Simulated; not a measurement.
# CdZn3Pd4, r2SCAN: a self-consistent calculation at fixed positions

Program: an electronic-structure code (development build), plane waves with its own PAW datasets. The cell is a crystal's, with a point defect. It was generated, and needn't be a real material.

## Input

Lengths are in Å, energies in eV and positions fractional. Keys for the starting density, mixing and convergence are left out.

```yaml
crystal:
  lattice:
    - [4.236132, 0.031466, -0.024661]
    - [0.01134, 4.165272, 3.401021]
    - [-0.051592, -4.174587, 3.412436]
  atoms:
    - { symbol: Cd, position: [0.956712, 0.505096, 0.997905] }
    - { symbol: Zn, position: [0.987039, 0.012012, 0.448225] }
    - { symbol: Zn, position: [0.520862, 0.216434, 0.237012] }
    - { symbol: Zn, position: [0.50506, 0.767258, 0.720256] }
    - { symbol: Pd, position: [0.075277, 0.0245, 0.011018] }
    - { symbol: Pd, position: [0.00221, 0.475144, 0.518446] }
    - { symbol: Pd, position: [0.521683, 0.779708, 0.308779] }
    - { symbol: Pd, position: [0.541981, 0.260699, 0.766171] }
kpoints:
  mp_grid: { grid: [4, 4, 4], shift: [0.0, 0.0, 0.0] }
magnetization:
  spin_polarized: false
scf:
  occupations: { method: cold, width: 0.0856 }
  lower_state_search: "off"
hamiltonian:
  pseudopotentials: { kind: paw }
  xc: r2scan
basis:
  ecutwfc: 500
```

## Result

- Free energy: -46190.4182 eV per cell, -5773.8023 eV per atom (its zero depends on the PAW datasets)
- Energy extrapolated to zero smearing: -46190.4187 eV per cell
- Valence electrons: 128
- k-points at the start of the run: 36
- Spin: not polarised

Electrons near each atom are the smooth valence density's integral over a sphere (radii in Å: Cd 1.40, Zn 1.40, Pd 1.40). The spheres may overlap, only waves up to 11 Å⁻¹ are summed, and the values aren't ionic charges.

| Atom | Electrons |
|---|---|
| Cd 1 | 19.09 |
| Zn 2 | 11.62 |
| Zn 3 | 11.55 |
| Zn 4 | 11.52 |
| Pd 5 | 17.47 |
| Pd 6 | 17.41 |
| Pd 7 | 17.55 |
| Pd 8 | 17.48 |

Long-wave Fourier components of the smooth valence density, as its integral over the cell times exp(-iG·r), in electrons:

| h k l | d, Å | Re | Im |
|---|---|---|---|
| 0 0 1 | 5.283 | 2.30 | -1.58 |
| 0 1 0 | 5.269 | -1.65 | -5.12 |
| 1 0 0 | 4.236 | 4.79 | 5.70 |
| 0 1 -1 | 4.170 | -6.29 | 2.52 |
| 0 1 1 | 3.406 | 7.86 | -16.6 |
| 1 0 -1 | 3.335 | 9.32 | -0.26 |
| 1 1 0 | 3.302 | -9.16 | -12.5 |
| 1 -1 0 | 3.301 | -12.1 | -4.00 |
| 1 0 1 | 3.275 | 7.23 | -5.03 |
| 1 1 -1 | 2.994 | 6.66 | -2.95 |
| 1 -1 1 | 2.949 | 7.45 | -22.8 |
| 1 -1 -1 | 2.670 | -3.95 | -12.8 |
| 0 0 2 | 2.641 | 6.04 | 6.21 |
| 1 1 1 | 2.639 | -2.75 | 0.68 |

This state isn't known to be the ground state.
